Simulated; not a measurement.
# OsF6Na, a composed functional: a self-consistent calculation at fixed positions

Program: an electronic-structure code (development build), plane waves with its own PAW datasets. The cell is a known structure type with other elements put in, at an estimated volume. It was generated, and needn't be a real material.

## Input

Lengths are in Å, energies in eV and positions fractional. Keys for the starting density, mixing and convergence are left out.

```yaml
crystal:
  lattice:
    - [4.688125, 0.0, 0.0]
    - [-0.585955, 4.65136, 0.0]
    - [-0.585955, -0.664397, 4.603671]
  atoms:
    - { symbol: Os, position: [0.0, 0.0, 0.0] }
    - { symbol: F, position: [0.717, 0.789, 0.103] }
    - { symbol: F, position: [0.103, 0.717, 0.789] }
    - { symbol: F, position: [0.789, 0.103, 0.717] }
    - { symbol: F, position: [0.283, 0.211, 0.897] }
    - { symbol: F, position: [0.897, 0.283, 0.211] }
    - { symbol: F, position: [0.211, 0.897, 0.283] }
    - { symbol: Na, position: [0.5, 0.5, 0.5] }
kpoints:
  mp_grid: { grid: [4, 4, 4], shift: [0.0, 0.0, 0.0] }
magnetization:
  spin_polarized: false
scf:
  occupations: { method: fermi_dirac, width: 0.1089 }
  lower_state_search: "off"
hamiltonian:
  pseudopotentials: { kind: paw }
  xc: { exchange: slater, correlation: pbe }
basis:
  ecutwfc: 420
```

## Result

- Free energy: -17187.2356 eV per cell, -2148.4045 eV per atom (its zero depends on the PAW datasets)
- Energy extrapolated to zero smearing: -17187.0476 eV per cell
- Valence electrons: 67
- k-points at the start of the run: 14
- Spin: not polarised

Electrons near each atom are the smooth valence density's integral over a sphere (radii in Å: Os 1.40, F 0.96, Na 1.40). The spheres may overlap, only waves up to 11 Å⁻¹ are summed, and the values aren't ionic charges.

| Atom | Electrons |
|---|---|
| Os 1 | 18.96 |
| F 2 | 6.87 |
| F 3 | 6.87 |
| F 4 | 6.87 |
| F 5 | 6.87 |
| F 6 | 6.87 |
| F 7 | 6.87 |
| Na 8 | 8.10 |

Long-wave Fourier components of the smooth valence density, as its integral over the cell times exp(-iG·r), in electrons:

| h k l | d, Å | Re | Im |
|---|---|---|---|
| 0 0 1 | 4.604 | 15.0 | 0.00 |
| 0 1 0 | 4.604 | 15.0 | 0.00 |
| 1 0 0 | 4.604 | 15.0 | 0.00 |
| 0 1 -1 | 3.516 | 14.2 | 0.00 |
| 1 0 -1 | 3.516 | 14.2 | 0.00 |
| 1 -1 0 | 3.516 | 14.2 | 0.00 |
| 0 1 1 | 3.045 | 17.9 | 0.00 |
| 1 0 1 | 3.045 | 17.9 | 0.00 |
| 1 1 0 | 3.045 | 17.9 | 0.00 |
| 1 1 -1 | 2.794 | 8.27 | 0.00 |
| 1 -1 1 | 2.794 | 8.27 | 0.00 |
| 1 -1 -1 | 2.794 | 8.27 | 0.00 |
| 1 1 1 | 2.344 | -20.7 | 0.00 |
| 0 0 2 | 2.302 | -1.45 | 0.00 |

This state isn't known to be the ground state.
